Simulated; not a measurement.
# Ag4Cd4, PBE: a self-consistent calculation at fixed positions

Program: an electronic-structure code (development build), plane waves with its own PAW datasets. The cell is strained, with displaced atoms. It was generated, and needn't be a real material.

## Input

Lengths are in Å, energies in eV and positions fractional. Keys for the starting density, mixing and convergence are left out.

```yaml
crystal:
  lattice:
    - [3.173305, 0.058882, -3.321479]
    - [0.076263, 6.642279, -0.0415]
    - [3.365676, 0.017382, 3.51385]
  atoms:
    - { symbol: Ag, position: [0.000814, 0.007347, 0.002444] }
    - { symbol: Ag, position: [0.993825, 0.496956, 0.017291] }
    - { symbol: Ag, position: [0.490195, 0.003891, 0.507115] }
    - { symbol: Ag, position: [0.496378, 0.482163, 0.510021] }
    - { symbol: Cd, position: [0.000474, 0.258734, 0.50101] }
    - { symbol: Cd, position: [0.996463, 0.750519, 0.51772] }
    - { symbol: Cd, position: [0.485812, 0.247993, 0.993049] }
    - { symbol: Cd, position: [0.486072, 0.763995, 0.988308] }
kpoints:
  mp_grid: { grid: [4, 3, 4], shift: [0.0, 0.5, 0.5] }
magnetization:
  spin_polarized: false
scf:
  occupations: { method: fermi_dirac, width: 0.0141 }
  lower_state_search: "off"
hamiltonian:
  pseudopotentials: { kind: paw }
  xc: pbe
basis:
  ecutwfc: 420
```

## Result

- Free energy: -63380.2363 eV per cell, -7922.5295 eV per atom (its zero depends on the PAW datasets)
- Energy extrapolated to zero smearing: -63380.2353 eV per cell
- Valence electrons: 156
- k-points at the start of the run: 24
- Spin: not polarised

Electrons near each atom are the smooth valence density's integral over a sphere (radii in Å: Ag 1.40, Cd 1.40). The spheres may overlap, only waves up to 11 Å⁻¹ are summed, and the values aren't ionic charges.

| Atom | Electrons |
|---|---|
| Ag 1 | 18.11 |
| Ag 2 | 18.08 |
| Ag 3 | 18.10 |
| Ag 4 | 18.11 |
| Cd 5 | 18.83 |
| Cd 6 | 18.77 |
| Cd 7 | 18.83 |
| Cd 8 | 18.78 |

Long-wave Fourier components of the smooth valence density, as its integral over the cell times exp(-iG·r), in electrons:

| h k l | d, Å | Re | Im |
|---|---|---|---|
| 0 1 0 | 6.641 | 0.97 | -3.53 |
| 0 0 1 | 4.861 | -0.01 | 3.70 |
| 1 0 0 | 4.588 | 0.15 | -3.41 |
| 0 1 1 | 3.938 | 0.33 | 2.27 |
| 0 1 -1 | 3.907 | 4.36 | -0.19 |
| 1 1 0 | 3.821 | -2.88 | -0.23 |
| 1 -1 0 | 3.730 | -1.92 | -2.44 |
| 1 0 -1 | 3.413 | -3.38 | 1.94 |
| 0 2 0 | 3.320 | -3.37 | 5.45 |
| 1 0 1 | 3.265 | -2.94 | -4.29 |
| 1 1 -1 | 3.052 | 1.05 | -3.94 |
| 1 -1 -1 | 3.019 | -2.01 | 0.91 |
| 1 1 1 | 2.958 | -1.31 | -1.27 |
| 1 -1 1 | 2.903 | 0.24 | 3.46 |

This state isn't known to be the ground state.
